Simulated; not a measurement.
# K2O6Rb3, a composed functional: a self-consistent calculation at fixed positions

Program: an electronic-structure code (development build), plane waves with its own PAW datasets. The cell is a crystal's, with a point defect. It was generated, and needn't be a real material.

## Input

Lengths are in Å, energies in eV and positions fractional. Keys for the starting density, mixing and convergence are left out.

```yaml
crystal:
  lattice:
    - [5.728265, 3.98688, -0.026293]
    - [5.583878, -3.778063, 0.040673]
    - [-0.007976, 0.053714, -6.170164]
  atoms:
    - { symbol: K, position: [0.09974, 0.904464, 0.742783] }
    - { symbol: K, position: [0.911938, 0.099751, 0.252569] }
    - { symbol: O, position: [0.119936, 0.122607, 0.993792] }
    - { symbol: O, position: [0.878482, 0.869914, 0.498774] }
    - { symbol: O, position: [0.868802, 0.863338, 0.983675] }
    - { symbol: O, position: [0.122286, 0.116645, 0.496995] }
    - { symbol: O, position: [0.382419, 0.623392, 0.819796] }
    - { symbol: O, position: [0.604772, 0.386397, 0.296053] }
    - { symbol: Rb, position: [0.486482, 0.195992, 0.754144] }
    - { symbol: Rb, position: [0.800125, 0.51777, 0.753055] }
    - { symbol: Rb, position: [0.210151, 0.468086, 0.248534] }
kpoints:
  mp_grid: { grid: [3, 3, 3], shift: [0.0, 0.5, 0.0] }
magnetization:
  spin_polarized: false
scf:
  occupations: { method: fermi_dirac, width: 0.0118 }
  lower_state_search: "off"
hamiltonian:
  pseudopotentials: { kind: paw }
  xc: { exchange: slater, correlation: lyp }
basis:
  ecutwfc: 420
```

## Result

- Free energy: -15609.1995 eV per cell, -1419.0181 eV per atom (its zero depends on the PAW datasets)
- Energy extrapolated to zero smearing: -15609.1890 eV per cell
- Valence electrons: 81
- k-points at the start of the run: 14
- Spin: not polarised

Electrons near each atom are the smooth valence density's integral over a sphere (radii in Å: K 1.40, O 0.95, Rb 1.40). The spheres may overlap, only waves up to 11 Å⁻¹ are summed, and the values aren't ionic charges.

| Atom | Electrons |
|---|---|
| K 1 | 8.33 |
| K 2 | 8.27 |
| O 3 | 5.31 |
| O 4 | 5.27 |
| O 5 | 5.26 |
| O 6 | 5.32 |
| O 7 | 5.27 |
| O 8 | 5.25 |
| Rb 9 | 7.42 |
| Rb 10 | 7.43 |
| Rb 11 | 7.43 |

Long-wave Fourier components of the smooth valence density, as its integral over the cell times exp(-iG·r), in electrons:

| h k l | d, Å | Re | Im |
|---|---|---|---|
| 1 0 0 | 6.512 | 17.1 | -1.30 |
| 0 1 0 | 6.290 | 8.22 | -6.57 |
| 0 0 1 | 6.170 | 0.71 | 7.42 |
| 1 1 0 | 5.653 | 17.3 | 5.48 |
| 1 0 1 | 4.508 | 1.28 | -7.08 |
| 1 0 -1 | 4.450 | -3.52 | 2.90 |
| 0 1 -1 | 4.440 | 9.59 | -0.46 |
| 0 1 1 | 4.370 | -12.0 | 5.10 |
| 1 1 -1 | 4.174 | -5.36 | 2.43 |
| 1 1 1 | 4.162 | 4.47 | -2.65 |
| 1 -1 0 | 3.880 | 23.2 | -5.65 |
| 2 1 0 | 3.441 | -1.80 | -6.62 |
| 1 2 0 | 3.342 | -2.40 | 1.73 |
| 1 -1 1 | 3.311 | 15.0 | 1.47 |

This state isn't known to be the ground state.
